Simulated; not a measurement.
# NaScO2, r2SCAN: a self-consistent calculation at fixed positions

Program: an electronic-structure code (development build), plane waves with its own PAW datasets. The cell matches entry 1537430 of the Crystallography Open Database, at 1.048 times its volume per atom.

## Input

Lengths are in Å, energies in eV and positions fractional. Keys for the starting density, mixing and convergence are left out.

```yaml
crystal:
  lattice:
    - [3.215983, 0.0, 0.0]
    - [-1.607991, 2.785126, 0.0]
    - [0.0, -1.856748, 5.50895]
  atoms:
    - { symbol: Na, position: [0.5, 0.0, 0.5] }
    - { symbol: Sc, position: [0.0, 0.0, 0.0] }
    - { symbol: O, position: [0.262, 0.524, 0.786] }
    - { symbol: O, position: [0.738, 0.476, 0.214] }
kpoints:
  mp_grid: { grid: [7, 7, 3], shift: [0.0, 0.0, 0.0] }
magnetization:
  spin_polarized: false
scf:
  occupations: { method: fermi_dirac }
  lower_state_search: "off"
hamiltonian:
  pseudopotentials: { kind: paw }
  xc: r2scan
basis:
  ecutwfc: 500
```

## Result

- Free energy: -4773.4921 eV per cell, -1193.3730 eV per atom (its zero depends on the PAW datasets)
- Energy extrapolated to zero smearing: -4773.4921 eV per cell
- Valence electrons: 32
- k-points at the start of the run: 44
- Spin: not polarised

Electrons near each atom are the smooth valence density's integral over a sphere (radii in Å: Na 1.40, Sc 1.40, O 0.95). The spheres may overlap, only waves up to 11 Å⁻¹ are summed, and the values aren't ionic charges.

| Atom | Electrons |
|---|---|
| Na 1 | 8.43 |
| Sc 2 | 9.75 |
| O 3 | 5.71 |
| O 4 | 5.71 |

Long-wave Fourier components of the smooth valence density, as its integral over the cell times exp(-iG·r), in electrons:

| h k l | d, Å | Re | Im |
|---|---|---|---|
| 0 0 1 | 5.509 | 3.43 | 0.00 |
| 0 0 2 | 2.755 | 4.53 | 0.00 |
| 1 0 0 | 2.746 | -1.31 | 0.00 |
| 0 1 -1 | 2.746 | -1.31 | 0.00 |
| 1 -1 0 | 2.746 | -1.31 | 0.00 |
| 0 1 0 | 2.639 | 3.67 | 0.00 |
| 1 0 -1 | 2.639 | 3.67 | 0.00 |
| 1 -1 1 | 2.639 | 3.67 | 0.00 |
| 1 0 1 | 2.309 | 17.7 | 0.00 |
| 0 1 -2 | 2.309 | 17.7 | 0.00 |
| 1 -1 -1 | 2.309 | 17.7 | 0.00 |
| 0 1 1 | 2.130 | -3.61 | 0.00 |
| 1 0 -2 | 2.130 | -3.61 | 0.00 |
| 1 -1 2 | 2.130 | -3.61 | 0.00 |

This state isn't known to be the ground state.
